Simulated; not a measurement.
# S4CrInCd, PBE with spin-orbit coupling: a self-consistent calculation at fixed positions

Program: an electronic-structure code (development build), plane waves with its own PAW datasets. The cell is a known structure type with other elements put in, at an estimated volume. It was generated, and needn't be a real material.

## Input

Lengths are in Å, energies in eV and positions fractional. Keys for the starting density, mixing and convergence are left out.

```yaml
crystal:
  lattice:
    - [3.89176138, 0.0, 0.0]
    - [-1.94588069, 3.37036496, 0.0]
    - [0.0, 0.0, 12.64946719]
  atoms:
    - { symbol: S, position: [0.0, 0.0, 0.342] }
    - { symbol: S, position: [0.3333, 0.6667, 0.102] }
    - { symbol: Cr, position: [0.3333, 0.6667, 0.286], spin: 3, spin_axis: [0.0, 0.0, 1.0] }
    - { symbol: In, position: [0.3333, 0.6667, 0.804] }
    - { symbol: Cd, position: [0.0, 0.0, 0.537] }
    - { symbol: S, position: [0.6667, 0.3333, 0.923] }
    - { symbol: S, position: [0.3333, 0.6667, 0.611] }
kpoints:
  mp_grid: { grid: [5, 5, 2], shift: [0.0, 0.0, 0.0] }
magnetization:
  noncollinear: true
  spin_orbit: true
scf:
  occupations: { method: fermi_dirac }
hamiltonian:
  pseudopotentials: { kind: paw_fr }
  xc: pbe
basis:
  ecutwfc: 420
```

## Result

- Free energy: -20844.2070 eV per cell, -2977.7439 eV per atom (its zero depends on the PAW datasets)
- Energy extrapolated to zero smearing: -20844.1527 eV per cell
- Valence electrons: 71
- k-points at the start of the run: 30
- Spin: spinor wavefunctions
- Total spin moment of the cell: about (0.0, 0.0, 3.0) μB

Electrons near each atom are the smooth valence density's integral over a sphere (radii in Å: S 1.32, Cr 1.40, In 1.40, Cd 1.40). The spheres may overlap, only waves up to 11 Å⁻¹ are summed, and the values aren't ionic charges. The spin moments are the program's own, under a smooth weight round each atom that overlaps its neighbours', so an atom can show some of a neighbour's spin and they needn't add up to the total.

| Atom | Electrons | Spin moment (x, y, z), μB |
|---|---|---|
| S 1 | 5.51 | 0.00, 0.00, 0.08 |
| S 2 | 5.03 | 0.00, 0.00, -0.38 |
| Cr 3 | 13.27 | 0.00, 0.00, 2.84 |
| In 4 | 11.38 | 0.00, 0.00, 0.02 |
| Cd 5 | 18.94 | 0.00, 0.00, 0.02 |
| S 6 | 5.07 | 0.00, 0.00, 0.01 |
| S 7 | 5.52 | 0.00, 0.00, 0.02 |

Long-wave Fourier components of the smooth valence density, as its integral over the cell times exp(-iG·r), in electrons:

| h k l | d, Å | Re | Im |
|---|---|---|---|
| 0 0 1 | 12.649 | -15.6 | 1.06 |
| 0 0 2 | 6.325 | -0.73 | 3.30 |
| 0 0 3 | 4.216 | -8.51 | 17.0 |
| 0 1 0 | 3.370 | 3.79 | 18.5 |
| 1 0 0 | 3.370 | 3.79 | -18.5 |
| 1 -1 0 | 3.370 | 3.78 | 18.5 |
| 0 1 1 | 3.257 | -14.2 | -0.88 |
| 0 1 -1 | 3.257 | -19.7 | -2.75 |
| 1 0 1 | 3.257 | -19.7 | 2.75 |
| 1 0 -1 | 3.257 | -14.2 | 0.88 |
| 1 -1 1 | 3.257 | -14.2 | -0.88 |
| 1 -1 -1 | 3.257 | -19.7 | -2.75 |
| 0 0 4 | 3.162 | 7.60 | -28.4 |
| 0 1 2 | 2.974 | 15.4 | -19.0 |

This state isn't known to be the ground state.
